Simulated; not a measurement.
# Cu2O10P2, r2SCAN: a self-consistent calculation at fixed positions

Program: an electronic-structure code (development build), plane waves with its own PAW datasets. The cell is a known structure type with other elements put in, at an estimated volume. It was generated, and needn't be a real material.

## Input

Lengths are in Å, energies in eV and positions fractional. Keys for the starting density, mixing and convergence are left out.

```yaml
crystal:
  lattice:
    - [6.34541691, 0.0, 0.0]
    - [0.0, 6.34541691, 0.0]
    - [0.0, 0.0, 4.07332179]
  atoms:
    - { symbol: Cu, position: [0.25, 0.25, 0.7818] }
    - { symbol: Cu, position: [0.75, 0.75, 0.2182] }
    - { symbol: O, position: [0.25, 0.25, 0.2058] }
    - { symbol: O, position: [0.75, 0.75, 0.7942] }
    - { symbol: P, position: [0.25, 0.75, 0.5] }
    - { symbol: P, position: [0.75, 0.25, 0.5] }
    - { symbol: O, position: [0.7694, 0.4443, 0.2866] }
    - { symbol: O, position: [0.0557, 0.7694, 0.2866] }
    - { symbol: O, position: [0.7306, 0.0557, 0.2866] }
    - { symbol: O, position: [0.4443, 0.7306, 0.2866] }
    - { symbol: O, position: [0.2306, 0.5557, 0.7134] }
    - { symbol: O, position: [0.9443, 0.2306, 0.7134] }
    - { symbol: O, position: [0.2694, 0.9443, 0.7134] }
    - { symbol: O, position: [0.5557, 0.2694, 0.7134] }
kpoints:
  mp_grid: { grid: [3, 3, 5], shift: [0.5, 0.5, 0.0] }
magnetization:
  spin_polarized: false
scf:
  occupations: { method: cold, width: 0.0366 }
  lower_state_search: "off"
hamiltonian:
  pseudopotentials: { kind: paw }
  xc: r2scan
basis:
  ecutwfc: 500
```

## Result

- Free energy: -20450.4325 eV per cell, -1460.7452 eV per atom (its zero depends on the PAW datasets)
- Energy extrapolated to zero smearing: -20450.4350 eV per cell
- Valence electrons: 108
- k-points at the start of the run: 9
- Spin: not polarised

Electrons near each atom are the smooth valence density's integral over a sphere (radii in Å: Cu 1.40, O 0.95, P 1.39). The spheres may overlap, only waves up to 11 Å⁻¹ are summed, and the values aren't ionic charges.

| Atom | Electrons |
|---|---|
| Cu 1 | 19.32 |
| Cu 2 | 19.32 |
| O 3 | 5.44 |
| O 4 | 5.44 |
| P 5 | 10.20 |
| P 6 | 10.20 |
| O 7 | 5.84 |
| O 8 | 5.84 |
| O 9 | 5.84 |
| O 10 | 5.84 |
| O 11 | 5.84 |
| O 12 | 5.84 |
| O 13 | 5.84 |
| O 14 | 5.84 |

Long-wave Fourier components of the smooth valence density, as its integral over the cell times exp(-iG·r), in electrons:

| h k l | d, Å | Re | Im |
|---|---|---|---|
| 1 1 0 | 4.487 | -23.1 | 0.00 |
| 1 -1 0 | 4.487 | 23.1 | 0.00 |
| 0 0 1 | 4.073 | -5.11 | 0.00 |
| 0 1 1 | 3.428 | 32.5 | 0.00 |
| 0 1 -1 | 3.428 | -32.5 | 0.00 |
| 1 0 1 | 3.428 | 32.5 | 0.00 |
| 1 0 -1 | 3.428 | -32.5 | 0.00 |
| 0 2 0 | 3.173 | -45.1 | 0.00 |
| 2 0 0 | 3.173 | -45.1 | 0.00 |
| 1 1 1 | 3.016 | -13.9 | 0.00 |
| 1 1 -1 | 3.016 | -13.9 | 0.00 |
| 1 -1 1 | 3.016 | 13.9 | 0.00 |
| 1 -1 -1 | 3.016 | 13.9 | 0.00 |
| 0 2 1 | 2.503 | -4.72 | 0.00 |

This state isn't known to be the ground state.
